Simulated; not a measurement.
# RbGdS2, r2SCAN with spin-orbit coupling: a self-consistent calculation at fixed positions

Program: an electronic-structure code (development build), plane waves with its own PAW datasets. The cell is a known structure type with other elements put in, then strained and with its atoms displaced. It was generated, and needn't be a real material.

## Input

Lengths are in Å, energies in eV and positions fractional. Keys for the starting density, mixing and convergence are left out.

```yaml
crystal:
  lattice:
    - [2.036418, 3.47343, -0.004736]
    - [-2.116216, 3.519501, 0.107814]
    - [-0.179482, -2.22201, 7.757272]
  atoms:
    - { symbol: Rb, position: [0.024801, 0.974692, 0.993] }
    - { symbol: Gd, position: [0.496361, 0.52901, 0.509592], spin: 7, spin_axis: [-0.02224, -0.2753, 0.9611] }
    - { symbol: S, position: [0.193055, 0.251225, 0.697195] }
    - { symbol: S, position: [0.79974, 0.740654, 0.29819] }
kpoints:
  mp_grid: { grid: [5, 5, 3], shift: [0.0, 0.5, 0.5] }
magnetization:
  noncollinear: true
  spin_orbit: true
scf:
  occupations: { method: methfessel_paxton, width: 0.0187 }
hamiltonian:
  pseudopotentials: { kind: paw_fr }
  xc: r2scan
basis:
  ecutwfc: 500
```

## Result

- Free energy: -14420.5963 eV per cell, -3605.1491 eV per atom (its zero depends on the PAW datasets)
- Energy extrapolated to zero smearing: -14420.5963 eV per cell
- Valence electrons: 39
- k-points at the start of the run: 75
- Spin: spinor wavefunctions
- Total spin moment of the cell: about (-0.2, -1.9, 6.7) μB

Electrons near each atom are the smooth valence density's integral over a sphere (radii in Å: Rb 1.40, Gd 1.40, S 1.32). The spheres may overlap, only waves up to 11 Å⁻¹ are summed, and the values aren't ionic charges. The spin moments are the program's own, under a smooth weight round each atom that overlaps its neighbours', so an atom can show some of a neighbour's spin and they needn't add up to the total.

| Atom | Electrons | Spin moment (x, y, z), μB |
|---|---|---|
| Rb 1 | 7.48 | 0.00, 0.00, 0.00 |
| Gd 2 | 15.60 | -0.15, -1.84, 6.43 |
| S 3 | 5.43 | 0.00, 0.00, -0.01 |
| S 4 | 5.37 | 0.00, 0.01, -0.02 |

Long-wave Fourier components of the smooth valence density, as its integral over the cell times exp(-iG·r), in electrons:

| h k l | d, Å | Re | Im |
|---|---|---|---|
| 0 0 1 | 7.781 | -11.8 | 1.22 |
| 0 0 2 | 3.890 | 11.5 | -1.19 |
| 0 1 0 | 3.591 | -6.84 | 2.95 |
| 1 0 0 | 3.478 | -4.39 | -0.99 |
| 1 1 -1 | 3.442 | -6.42 | 0.96 |
| 1 0 -1 | 3.412 | 9.54 | -0.07 |
| 0 1 -1 | 3.384 | 9.97 | -0.91 |
| 1 1 0 | 3.374 | 9.82 | -2.10 |
| 0 1 1 | 3.151 | 20.6 | -1.47 |
| 1 0 1 | 2.982 | 18.6 | -0.68 |
| 1 1 -2 | 2.962 | 19.4 | -0.64 |
| 1 0 -2 | 2.861 | -4.58 | -2.38 |
| 1 1 1 | 2.836 | -2.96 | 2.53 |
| 0 1 -2 | 2.771 | -3.05 | 0.88 |

This state isn't known to be the ground state.
